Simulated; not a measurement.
# Er4P8Cu4, PBE: a self-consistent calculation at fixed positions

Program: an electronic-structure code (development build), plane waves with its own PAW datasets. The cell matches entry 1531905 of the Crystallography Open Database, at 0.983 times its volume per atom.

## Input

Lengths are in Å, energies in eV and positions fractional. Keys for the starting density, mixing and convergence are left out.

```yaml
crystal:
  lattice:
    - [3.715553, 0.0, 0.0]
    - [0.0, 19.128587, 0.0]
    - [-0.005826, 0.0, 3.706605]
  atoms:
    - { symbol: Er, position: [0.2305, 0.11717, 0.7509] }
    - { symbol: Er, position: [0.2695, 0.61717, 0.7491] }
    - { symbol: Er, position: [0.7695, 0.88283, 0.2491] }
    - { symbol: Er, position: [0.7305, 0.38283, 0.2509] }
    - { symbol: P, position: [0.289, 0.9989, 0.245] }
    - { symbol: P, position: [0.211, 0.4989, 0.255] }
    - { symbol: P, position: [0.711, 0.0011, 0.755] }
    - { symbol: P, position: [0.789, 0.5011, 0.745] }
    - { symbol: Cu, position: [0.2301, 0.2514, 0.2512] }
    - { symbol: Cu, position: [0.2699, 0.7514, 0.2488] }
    - { symbol: Cu, position: [0.7699, 0.7486, 0.7488] }
    - { symbol: Cu, position: [0.7301, 0.2486, 0.7512] }
    - { symbol: P, position: [0.2309, 0.3302, 0.7522] }
    - { symbol: P, position: [0.2691, 0.8302, 0.7478] }
    - { symbol: P, position: [0.7691, 0.6698, 0.2478] }
    - { symbol: P, position: [0.7309, 0.1698, 0.2522] }
kpoints:
  mp_grid: { grid: [5, 1, 5], shift: [0.0, 0.5, 0.5] }
magnetization:
  spin_polarized: false
scf:
  occupations: { method: fermi_dirac }
  lower_state_search: "off"
hamiltonian:
  pseudopotentials: { kind: paw }
  xc: pbe
basis:
  ecutwfc: 420
```

## Result

- Free energy: -80903.3034 eV per cell, -5056.4565 eV per atom (its zero depends on the PAW datasets)
- Energy extrapolated to zero smearing: -80902.2674 eV per cell
- Valence electrons: 204
- k-points at the start of the run: 13
- Spin: not polarised

Electrons near each atom are the smooth valence density's integral over a sphere (radii in Å: Er 1.40, P 1.39, Cu 1.40). The spheres may overlap, only waves up to 11 Å⁻¹ are summed, and the values aren't ionic charges.

| Atom | Electrons |
|---|---|
| Er 1 | 20.15 |
| Er 2 | 20.15 |
| Er 3 | 20.15 |
| Er 4 | 20.15 |
| P 5 | 4.53 |
| P 6 | 4.53 |
| P 7 | 4.53 |
| P 8 | 4.53 |
| Cu 9 | 18.94 |
| Cu 10 | 18.94 |
| Cu 11 | 18.94 |
| Cu 12 | 18.94 |
| P 13 | 4.77 |
| P 14 | 4.77 |
| P 15 | 4.77 |
| P 16 | 4.77 |

Long-wave Fourier components of the smooth valence density, as its integral over the cell times exp(-iG·r), in electrons:

| h k l | d, Å | Re | Im |
|---|---|---|---|
| 0 2 0 | 9.564 | -57.1 | 0.00 |
| 0 4 0 | 4.782 | 3.55 | 0.00 |
| 1 1 0 | 3.647 | 2.82 | 0.00 |
| 1 -1 0 | 3.647 | 2.82 | 0.00 |
| 0 1 1 | 3.639 | 0.53 | 0.00 |
| 0 1 -1 | 3.639 | 0.53 | 0.00 |
| 1 2 0 | 3.463 | -53.3 | 0.00 |
| 1 -2 0 | 3.463 | 53.3 | 0.00 |
| 0 2 1 | 3.456 | 56.2 | 0.00 |
| 0 2 -1 | 3.456 | -56.2 | 0.00 |
| 1 3 0 | 3.210 | -5.16 | 0.00 |
| 1 -3 0 | 3.210 | -5.16 | 0.00 |
| 0 3 1 | 3.204 | 0.16 | 0.00 |
| 0 3 -1 | 3.204 | 0.16 | 0.00 |

This state isn't known to be the ground state.
